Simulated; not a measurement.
# ErZn5, a composed functional: a self-consistent calculation at fixed positions

Program: an electronic-structure code (development build), plane waves with its own PAW datasets. The cell is a known structure type with other elements put in, at an estimated volume. It was generated, and needn't be a real material.

## Input

Lengths are in Å, energies in eV and positions fractional. Keys for the starting density, mixing and convergence are left out.

```yaml
crystal:
  lattice:
    - [5.325736, 0.0, 0.0]
    - [-2.662868, 4.612227, 0.0]
    - [0.0, 0.0, 4.148605]
  atoms:
    - { symbol: Er, position: [0.0, 0.0, 0.0], spin: 3.0 }
    - { symbol: Zn, position: [0.3333, 0.6667, 0.0] }
    - { symbol: Zn, position: [0.6666, 0.3333, 0.0] }
    - { symbol: Zn, position: [0.5, 0.0, 0.5] }
    - { symbol: Zn, position: [0.5, 0.5, 0.5] }
    - { symbol: Zn, position: [0.0, 0.5, 0.5] }
kpoints:
  mp_grid: { grid: [2, 2, 3], shift: [0, 0, 0] }
magnetization:
  spin_polarized: true
scf:
  occupations: { method: fermi_dirac }
hamiltonian:
  pseudopotentials: { kind: paw }
  xc: { exchange: pbe, correlation: pbe, exx: { coeff: 0.303 } }
basis:
  ecutwfc: 420
```

## Result

The hybrid ran on the mesh above. Its free energy and density were then corrected to a 4×4×4 mesh, by adding the change that a PBE run showed between the two meshes.

- Free energy: -28681.9344 eV per cell, -4780.3224 eV per atom (its zero depends on the PAW datasets)
- Valence electrons: 82
- Spin: collinear
- Total spin moment of the cell: about 3.3 μB

Electrons near each atom are the smooth valence density's integral over a sphere (radii in Å: Er 1.40, Zn 1.40). The spheres may overlap, only waves up to 11 Å⁻¹ are summed, and the values aren't ionic charges. The spin moments are the program's own, from other spheres that don't overlap.

| Atom | Electrons | Spin moment, μB |
|---|---|---|
| Er 1 | 19.63 | 3.05 |
| Zn 2 | 11.49 | 0.01 |
| Zn 3 | 11.49 | 0.01 |
| Zn 4 | 11.47 | 0.00 |
| Zn 5 | 11.47 | 0.00 |
| Zn 6 | 11.47 | 0.00 |

Long-wave Fourier components of the smooth valence density, as its integral over the cell times exp(-iG·r), in electrons:

| h k l | d, Å | Re | Im |
|---|---|---|---|
| 0 1 0 | 4.612 | -2.52 | 0.00 |
| 1 0 0 | 4.612 | -2.53 | 0.00 |
| 1 -1 0 | 4.612 | -2.53 | 0.00 |
| 0 0 1 | 4.149 | 7.20 | 0.00 |
| 0 1 1 | 3.084 | 14.5 | 0.00 |
| 0 1 -1 | 3.084 | 14.5 | 0.00 |
| 1 0 1 | 3.084 | 14.5 | 0.00 |
| 1 0 -1 | 3.084 | 14.5 | 0.00 |
| 1 -1 1 | 3.084 | 14.5 | 0.00 |
| 1 -1 -1 | 3.084 | 14.5 | 0.00 |
| 1 1 0 | 2.663 | 20.9 | 0.00 |
| 1 -2 0 | 2.663 | 20.9 | 0.00 |
| 2 -1 0 | 2.663 | 20.9 | 0.01 |
| 0 2 0 | 2.306 | 26.0 | 0.00 |

This state isn't known to be the ground state. An open f shell has many self-consistent states, and a run often ends in a higher one.
